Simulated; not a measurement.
# NC2Se2H5, a composed functional: a self-consistent calculation at fixed positions

Program: an electronic-structure code (development build), plane waves with its own PAW datasets. The cell is a known structure type with other elements put in, at an estimated volume, with no exact symmetry. It was generated, and needn't be a real material.

## Input

Lengths are in Å, energies in eV and positions fractional. Keys for the starting density, mixing and convergence are left out.

```yaml
crystal:
  lattice:
    - [0.797564, 3.474458, 2.853412]
    - [2.510992, -3.635116, 2.853412]
    - [3.370518, 3.635116, -2.853412]
  atoms:
    - { symbol: "N", position: [0.46058, 0.03012, 0.93218] }
    - { symbol: C, position: [0.879, 0.76, 0.415] }
    - { symbol: C, position: [0.605, 0.716, 0.679] }
    - { symbol: Se, position: [0.898, 0.547, 0.149] }
    - { symbol: Se, position: [0.06, 0.011, 0.485] }
    - { symbol: H, position: [0.389, 0.574, 0.591] }
    - { symbol: H, position: [0.727, 0.585, 0.768] }
    - { symbol: H, position: [0.336, 0.994, 0.132] }
    - { symbol: H, position: [0.2783, 0.1207, 0.867] }
    - { symbol: H, position: [0.667, 0.193, 0.974] }
kpoints:
  mp_grid: { grid: [3, 3, 2], shift: [0, 0, 0] }
magnetization:
  spin_polarized: false
scf:
  occupations: { method: gaussian, width: 0.0229 }
hamiltonian:
  pseudopotentials: { kind: paw }
  xc: { preset: r2scan0, exx: 0.198 }
basis:
  ecutwfc: 500
```

## Result

The hybrid ran on the mesh above. Its free energy and density were then corrected to a 4×4×4 mesh, by adding the change that an r2SCAN run showed between the two meshes.

- Free energy: -11912.1796 eV per cell, -1191.2180 eV per atom (its zero depends on the PAW datasets)
- Valence electrons: 50
- k-points at the start of the run: 10
- Spin: not polarised

Electrons near each atom are the smooth valence density's integral over a sphere (radii in Å: N 1.02, C 1.06, Se 1.40, H 0.66). The spheres may overlap, only waves up to 11 Å⁻¹ are summed, and the values aren't ionic charges.

| Atom | Electrons |
|---|---|
| N 1 | 5.06 |
| C 2 | 5.87 |
| C 3 | 3.85 |
| Se 4 | 16.25 |
| Se 5 | 16.23 |
| H 6 | 0.70 |
| H 7 | 0.69 |
| H 8 | 0.68 |
| H 9 | 0.66 |
| H 10 | 0.68 |

Long-wave Fourier components of the smooth valence density, as its integral over the cell times exp(-iG·r), in electrons:

| h k l | d, Å | Re | Im |
|---|---|---|---|
| 0 0 1 | 4.995 | -4.50 | -7.93 |
| 0 1 0 | 4.751 | 4.38 | 8.00 |
| 0 1 -1 | 4.512 | -17.4 | -11.5 |
| 1 0 0 | 4.390 | 17.0 | 5.53 |
| 1 0 1 | 3.818 | -5.10 | -8.13 |
| 1 -1 1 | 3.553 | -32.0 | 0.98 |
| 1 1 0 | 3.251 | -6.50 | -10.3 |
| 1 -1 0 | 3.198 | 4.65 | -15.3 |
| 1 0 -1 | 2.944 | -12.9 | 17.0 |
| 0 1 1 | 2.891 | -10.7 | 5.36 |
| 1 1 -1 | 2.853 | -17.0 | -4.28 |
| 0 1 -2 | 2.731 | 11.9 | -17.0 |
| 1 -1 2 | 2.665 | 4.98 | 3.62 |
| 1 1 1 | 2.612 | -16.8 | 6.87 |

This state isn't known to be the ground state.
